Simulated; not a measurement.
# Sn3TiAu, LDA with spin-orbit coupling: a self-consistent calculation at fixed positions

Program: an electronic-structure code (development build), plane waves with its own PAW datasets. The cell is a known structure type with other elements put in, at an estimated volume. It was generated, and needn't be a real material.

## Input

Lengths are in Å, energies in eV and positions fractional. Keys for the starting density, mixing and convergence are left out.

```yaml
crystal:
  lattice:
    - [0.0, 4.63630206, 0.0]
    - [4.63630206, 0.0, 0.0]
    - [2.31815153, 2.31815153, -5.32098876]
  atoms:
    - { symbol: Sn, position: [0.75, 0.25, 0.5] }
    - { symbol: Sn, position: [0.25, 0.75, 0.5] }
    - { symbol: Sn, position: [0.429, 0.429, 0.142] }
    - { symbol: Ti, position: [0.659, 0.659, 0.682], spin: 1, spin_axis: [0.37091, 0.37091, -0.85138] }
    - { symbol: Au, position: [0.0, 0.0, 0.0] }
kpoints:
  mp_grid: { grid: [4, 4, 4], shift: [0.0, 0.0, 0.5] }
magnetization:
  noncollinear: true
  spin_orbit: true
scf:
  occupations: { method: fermi_dirac, width: 0.0288 }
hamiltonian:
  pseudopotentials: { kind: paw_fr }
  xc: lda
basis:
  ecutwfc: 420
```

## Result

- Free energy: -32993.2204 eV per cell, -6598.6441 eV per atom (its zero depends on the PAW datasets)
- Energy extrapolated to zero smearing: -32993.2138 eV per cell
- Valence electrons: 73
- k-points at the start of the run: 32
- Spin: spinor wavefunctions
- Total spin moment of the cell: about (0.1, 0.1, -0.2) μB

Electrons near each atom are the smooth valence density's integral over a sphere (radii in Å: Sn 1.40, Ti 1.40, Au 1.40). The spheres may overlap, only waves up to 11 Å⁻¹ are summed, and the values aren't ionic charges. The spin moments are the program's own, under a smooth weight round each atom that overlaps its neighbours', so an atom can show some of a neighbour's spin and they needn't add up to the total.

| Atom | Electrons | Spin moment (x, y, z), μB |
|---|---|---|
| Sn 1 | 12.47 | 0.00, 0.00, -0.02 |
| Sn 2 | 12.47 | 0.00, 0.00, -0.02 |
| Sn 3 | 12.38 | 0.00, 0.00, 0.00 |
| Ti 4 | 11.42 | 0.03, 0.03, -0.14 |
| Au 5 | 17.60 | 0.00, 0.00, 0.00 |

Long-wave Fourier components of the smooth valence density, as its integral over the cell times exp(-iG·r), in electrons:

| h k l | d, Å | Re | Im |
|---|---|---|---|
| 0 0 1 | 5.321 | -3.75 | 0.28 |
| 0 1 1 | 4.250 | 0.50 | -3.27 |
| 1 0 1 | 4.250 | 0.50 | -3.27 |
| 0 1 0 | 4.250 | 0.50 | 3.27 |
| 1 0 0 | 4.250 | 0.50 | 3.27 |
| 1 -1 0 | 3.278 | 11.7 | 0.00 |
| 1 1 1 | 3.278 | 11.7 | 0.00 |
| 0 1 2 | 2.817 | 16.2 | 6.55 |
| 1 0 2 | 2.817 | 16.2 | 6.55 |
| 0 1 -1 | 2.817 | 16.2 | -6.55 |
| 1 0 -1 | 2.817 | 16.2 | -6.55 |
| 1 1 2 | 2.791 | 28.1 | 0.32 |
| 1 -1 1 | 2.791 | 28.1 | 0.32 |
| 1 -1 -1 | 2.791 | 28.1 | -0.32 |

This state isn't known to be the ground state.
